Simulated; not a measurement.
# Y2P2O8, a composed functional: a self-consistent calculation at fixed positions

Program: an electronic-structure code (development build), plane waves with its own PAW datasets. The cell is strained, with displaced atoms. It was generated, and needn't be a real material.

## Input

Lengths are in Å, energies in eV and positions fractional. Keys for the starting density, mixing and convergence are left out.

```yaml
crystal:
  lattice:
    - [-3.214088, 3.282323, 3.069167]
    - [3.212352, -3.365522, 3.162349]
    - [3.496655, 3.648089, -3.164335]
  atoms:
    - { symbol: "Y", position: [0.882105, 0.133395, 0.737796] }
    - { symbol: "Y", position: [0.137417, 0.875401, 0.264644] }
    - { symbol: P, position: [0.639343, 0.378366, 0.254088] }
    - { symbol: P, position: [0.399292, 0.641751, 0.790354] }
    - { symbol: O, position: [0.282919, 0.214952, 0.092278] }
    - { symbol: O, position: [0.212853, 0.635194, 0.906883] }
    - { symbol: O, position: [0.634976, 0.235082, 0.420709] }
    - { symbol: O, position: [0.165871, 0.256971, 0.535413] }
    - { symbol: O, position: [0.715047, 0.791248, 0.928788] }
    - { symbol: O, position: [0.753244, 0.710987, 0.417877] }
    - { symbol: O, position: [0.374783, 0.784857, 0.597064] }
    - { symbol: O, position: [0.744861, 0.371916, 0.064051] }
kpoints:
  mp_grid: { grid: [4, 4, 4], shift: [0.0, 0.0, 0.0] }
magnetization:
  spin_polarized: false
scf:
  occupations: { method: gaussian, width: 0.0515 }
  lower_state_search: "off"
hamiltonian:
  pseudopotentials: { kind: paw }
  xc: { exchange: r2scan, correlation: pbe }
total_charge: 1
basis:
  ecutwfc: 500
```

## Result

- Free energy: -13807.4836 eV per cell, -1150.6236 eV per atom (its zero depends on the PAW datasets)
- Energy extrapolated to zero smearing: -13807.4777 eV per cell
- Valence electrons: 79
- k-points at the start of the run: 36
- Spin: not polarised

Electrons near each atom are the smooth valence density's integral over a sphere (radii in Å: Y 1.40, P 1.39, O 0.95). The spheres may overlap, only waves up to 11 Å⁻¹ are summed, and the values aren't ionic charges.

| Atom | Electrons |
|---|---|
| Y 1 | 8.78 |
| Y 2 | 8.79 |
| P 3 | 10.32 |
| P 4 | 9.70 |
| O 5 | 5.80 |
| O 6 | 6.13 |
| O 7 | 6.01 |
| O 8 | 5.74 |
| O 9 | 6.02 |
| O 10 | 5.92 |
| O 11 | 5.83 |
| O 12 | 6.08 |

Long-wave Fourier components of the smooth valence density, as its integral over the cell times exp(-iG·r), in electrons:

| h k l | d, Å | Re | Im |
|---|---|---|---|
| 0 0 1 | 5.019 | -0.97 | -0.84 |
| 0 1 -1 | 4.691 | -1.40 | 1.24 |
| 1 -1 0 | 4.620 | 1.38 | 0.16 |
| 1 0 0 | 4.566 | 0.48 | 0.97 |
| 0 1 0 | 4.562 | 1.83 | -0.19 |
| 1 0 -1 | 4.557 | 0.17 | -1.19 |
| 1 -1 1 | 3.455 | -24.9 | -4.34 |
| 1 -1 -1 | 3.346 | 23.5 | 1.47 |
| 1 1 -1 | 3.115 | -0.84 | 1.86 |
| 0 1 -2 | 2.860 | 4.67 | -0.26 |
| 1 0 1 | 2.804 | 2.03 | 1.16 |
| 1 0 -2 | 2.798 | 3.32 | 1.80 |
| 0 1 1 | 2.773 | -7.60 | 1.60 |
| 1 -2 1 | 2.707 | 4.94 | 1.50 |

This state isn't known to be the ground state.
